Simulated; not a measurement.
# Sr6Pt4, a composed functional: a self-consistent calculation at fixed positions

Program: an electronic-structure code (development build), plane waves with its own PAW datasets. The cell is a known structure type with other elements put in, at an estimated volume, with no exact symmetry. It was generated, and needn't be a real material.

## Input

Lengths are in Å, energies in eV and positions fractional. Keys for the starting density, mixing and convergence are left out.

```yaml
crystal:
  lattice:
    - [2.37777298, 4.08846035, 0.02311293]
    - [-2.27737184, 4.03049293, 0.11966427]
    - [-0.28872041, 0.24649912, 13.51592394]
  atoms:
    - { symbol: Sr, position: [0.007387, 0.015048, 0.248368] }
    - { symbol: Sr, position: [0.011058, 0.002204, 0.744956] }
    - { symbol: Pt, position: [0.350342, 0.317546, 0.139866] }
    - { symbol: Pt, position: [0.668804, 0.665192, 0.644868] }
    - { symbol: Pt, position: [0.33787, 0.316182, 0.356714] }
    - { symbol: Pt, position: [0.671535, 0.673329, 0.860403] }
    - { symbol: Sr, position: [0.349406, 0.346154, 0.931487] }
    - { symbol: Sr, position: [0.675249, 0.659226, 0.431392] }
    - { symbol: Sr, position: [0.32984, 0.34051, 0.567098] }
    - { symbol: Sr, position: [0.676728, 0.652995, 0.066985] }
kpoints:
  mp_grid: { grid: [5, 5, 2], shift: [0.0, 0.5, 0.5] }
magnetization:
  spin_polarized: false
scf:
  occupations: { method: fermi_dirac, width: 0.0146 }
  lower_state_search: "off"
hamiltonian:
  pseudopotentials: { kind: paw }
  xc: { exchange: r2scan, correlation: pbe }
basis:
  ecutwfc: 500
```

## Result

- Free energy: -71471.7745 eV per cell, -7147.1774 eV per atom (its zero depends on the PAW datasets)
- Energy extrapolated to zero smearing: -71471.7737 eV per cell
- Valence electrons: 132
- k-points at the start of the run: 25
- Spin: not polarised

Electrons near each atom are the smooth valence density's integral over a sphere (radii in Å: Sr 1.40, Pt 1.40). The spheres may overlap, only waves up to 11 Å⁻¹ are summed, and the values aren't ionic charges.

| Atom | Electrons |
|---|---|
| Sr 1 | 8.15 |
| Sr 2 | 8.16 |
| Pt 3 | 17.18 |
| Pt 4 | 17.18 |
| Pt 5 | 17.18 |
| Pt 6 | 17.18 |
| Sr 7 | 8.29 |
| Sr 8 | 8.27 |
| Sr 9 | 8.27 |
| Sr 10 | 8.30 |

Long-wave Fourier components of the smooth valence density, as its integral over the cell times exp(-iG·r), in electrons:

| h k l | d, Å | Re | Im |
|---|---|---|---|
| 0 0 1 | 13.500 | 0.55 | 0.09 |
| 0 0 2 | 6.750 | -8.35 | -0.40 |
| 0 0 3 | 4.500 | 1.53 | -0.30 |
| 1 0 0 | 4.081 | -28.3 | 1.19 |
| 1 1 0 | 4.056 | -28.0 | -0.88 |
| 0 1 0 | 3.990 | -25.6 | -1.77 |
| 1 0 -1 | 3.927 | 25.4 | -0.12 |
| 1 1 1 | 3.925 | 26.7 | 1.25 |
| 1 0 1 | 3.886 | -28.0 | 2.09 |
| 0 1 1 | 3.885 | -29.7 | -1.26 |
| 1 1 -1 | 3.846 | -25.2 | 0.42 |
| 0 1 -1 | 3.771 | 28.4 | 1.95 |
| 1 1 2 | 3.534 | -11.9 | -0.01 |
| 1 0 -2 | 3.522 | -12.6 | 0.62 |

This state isn't known to be the ground state.
